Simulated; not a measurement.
# KAlS2O8, a composed functional: a self-consistent calculation at fixed positions

Program: an electronic-structure code (development build), plane waves with its own PAW datasets. The cell is disordered. It was generated, and needn't be a real material.

## Input

Lengths are in Å, energies in eV and positions fractional. Keys for the starting density, mixing and convergence are left out.

```yaml
crystal:
  lattice:
    - [5.216676, 0.130393, 0.778396]
    - [-0.635278, 6.129159, -0.679198]
    - [0.475881, 0.245718, 5.480508]
  atoms:
    - { symbol: K, position: [0.715912, 0.795627, 0.286128] }
    - { symbol: Al, position: [0.25111, 0.532733, 0.009828] }
    - { symbol: S, position: [0.66123, 0.066885, 0.820991] }
    - { symbol: S, position: [0.228753, 0.159184, 0.735804] }
    - { symbol: O, position: [0.689064, 0.609969, 0.776903] }
    - { symbol: O, position: [0.985363, 0.38264, 0.382147] }
    - { symbol: O, position: [0.907807, 0.229325, 0.078209] }
    - { symbol: O, position: [0.546302, 0.320289, 0.137342] }
    - { symbol: O, position: [0.329934, 0.427093, 0.462135] }
    - { symbol: O, position: [0.245147, 0.793532, 0.713118] }
    - { symbol: O, position: [0.62489, 0.336782, 0.581898] }
    - { symbol: O, position: [0.260341, 0.987051, 0.085721] }
kpoints:
  mp_grid: { grid: [4, 3, 4], shift: [0.0, 0.5, 0.5] }
magnetization:
  spin_polarized: false
scf:
  occupations: { method: fermi_dirac, width: 0.0574 }
  lower_state_search: "off"
hamiltonian:
  pseudopotentials: { kind: paw }
  xc: { exchange: { rpw86: 0.36, pbe: 0.64 }, correlation: lyp }
basis:
  ecutwfc: 420
```

## Result

- Free energy: -8438.0446 eV per cell, -703.1704 eV per atom (its zero depends on the PAW datasets)
- Energy extrapolated to zero smearing: -8437.9899 eV per cell
- Valence electrons: 72
- k-points at the start of the run: 24
- Spin: not polarised

Electrons near each atom are the smooth valence density's integral over a sphere (radii in Å: K 1.40, Al 1.40, S 1.32, O 0.95). The spheres may overlap, only waves up to 11 Å⁻¹ are summed, and the values aren't ionic charges.

| Atom | Electrons |
|---|---|
| K 1 | 7.82 |
| Al 2 | 1.48 |
| S 3 | 4.83 |
| S 4 | 4.90 |
| O 5 | 5.27 |
| O 6 | 5.25 |
| O 7 | 5.30 |
| O 8 | 5.28 |
| O 9 | 5.26 |
| O 10 | 5.30 |
| O 11 | 5.26 |
| O 12 | 5.29 |

Long-wave Fourier components of the smooth valence density, as the integral over the cell of the density times exp(-iG·r), in electrons:

| h k l | d, Å | Re | Im |
|---|---|---|---|
| 0 1 0 | 6.163 | -3.60 | -10.3 |
| 0 0 1 | 5.347 | 0.10 | 0.37 |
| 1 0 0 | 5.115 | -7.07 | 3.05 |
| 1 0 1 | 4.206 | 5.46 | -3.27 |
| 0 1 -1 | 4.151 | 16.0 | -2.55 |
| 1 -1 0 | 4.096 | 2.04 | -3.98 |
| 0 1 1 | 3.936 | 7.37 | 0.66 |
| 1 1 0 | 3.793 | 2.60 | -6.20 |
| 1 -1 1 | 3.661 | 4.19 | -6.26 |
| 1 0 -1 | 3.335 | -2.71 | 5.15 |
| 1 1 1 | 3.314 | 4.97 | -0.14 |
| 0 2 0 | 3.082 | -7.97 | 11.0 |
| 1 -1 -1 | 2.955 | -8.21 | -0.90 |
| 1 1 -1 | 2.912 | 0.95 | -12.1 |

This state isn't known to be the ground state.
